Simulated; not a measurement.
# H2Os3, r2SCAN: a self-consistent calculation at fixed positions

Program: an electronic-structure code (development build), plane waves with its own PAW datasets. The cell is a known structure type with other elements put in, at an estimated volume. It was generated, and needn't be a real material.

## Input

Lengths are in Å, energies in eV and positions fractional. Keys for the starting density, mixing and convergence are left out.

```yaml
crystal:
  lattice:
    - [2.59469728, 1.49805068, 2.08009002]
    - [-2.59469728, 1.49805068, 2.08009002]
    - [0.0, -2.99610136, 2.08009002]
  atoms:
    - { symbol: H, position: [0.74001, 0.74001, 0.74001] }
    - { symbol: H, position: [0.25999, 0.25999, 0.25999] }
    - { symbol: Os, position: [0.7531, 0.2469, 0.0] }
    - { symbol: Os, position: [0.0, 0.7531, 0.2469] }
    - { symbol: Os, position: [0.2469, 0.0, 0.7531] }
kpoints:
  mp_grid: { grid: [5, 5, 5], shift: [0.5, 0.5, 0.5] }
magnetization:
  spin_polarized: false
scf:
  occupations: { method: fermi_dirac }
  lower_state_search: "off"
hamiltonian:
  pseudopotentials: { kind: paw }
  xc: r2scan
basis:
  ecutwfc: 500
```

## Result

- Free energy: -34213.8619 eV per cell, -6842.7724 eV per atom (its zero depends on the PAW datasets)
- Energy extrapolated to zero smearing: -34213.8235 eV per cell
- Valence electrons: 50
- k-points at the start of the run: 19
- Spin: not polarised

Electrons near each atom are the smooth valence density's integral over a sphere (radii in Å: H 0.66, Os 1.40). The spheres may overlap, only waves up to 11 Å⁻¹ are summed, and the values aren't ionic charges.

| Atom | Electrons |
|---|---|
| H 1 | 0.70 |
| H 2 | 0.70 |
| Os 3 | 16.31 |
| Os 4 | 16.31 |
| Os 5 | 16.31 |

Long-wave Fourier components of the smooth valence density, as its integral over the cell times exp(-iG·r), in electrons:

| h k l | d, Å | Re | Im |
|---|---|---|---|
| 0 1 0 | 3.647 | 11.2 | 0.00 |
| 0 0 1 | 3.647 | 11.2 | 0.00 |
| 1 0 0 | 3.647 | 11.2 | 0.00 |
| 1 -1 0 | 2.595 | -6.33 | -15.1 |
| 0 1 -1 | 2.595 | -6.33 | -15.1 |
| 1 0 -1 | 2.595 | -6.33 | 15.1 |
| 0 1 1 | 2.563 | 6.96 | 0.00 |
| 1 1 0 | 2.563 | 6.96 | 0.00 |
| 1 0 1 | 2.563 | 6.96 | 0.00 |
| 1 1 -1 | 2.114 | -5.78 | 0.00 |
| 1 -1 1 | 2.114 | -5.78 | 0.00 |
| 1 -1 -1 | 2.114 | -5.78 | 0.00 |
| 1 1 1 | 2.080 | 16.7 | 0.00 |
| 0 2 0 | 1.823 | -5.02 | 0.00 |

This state isn't known to be the ground state.
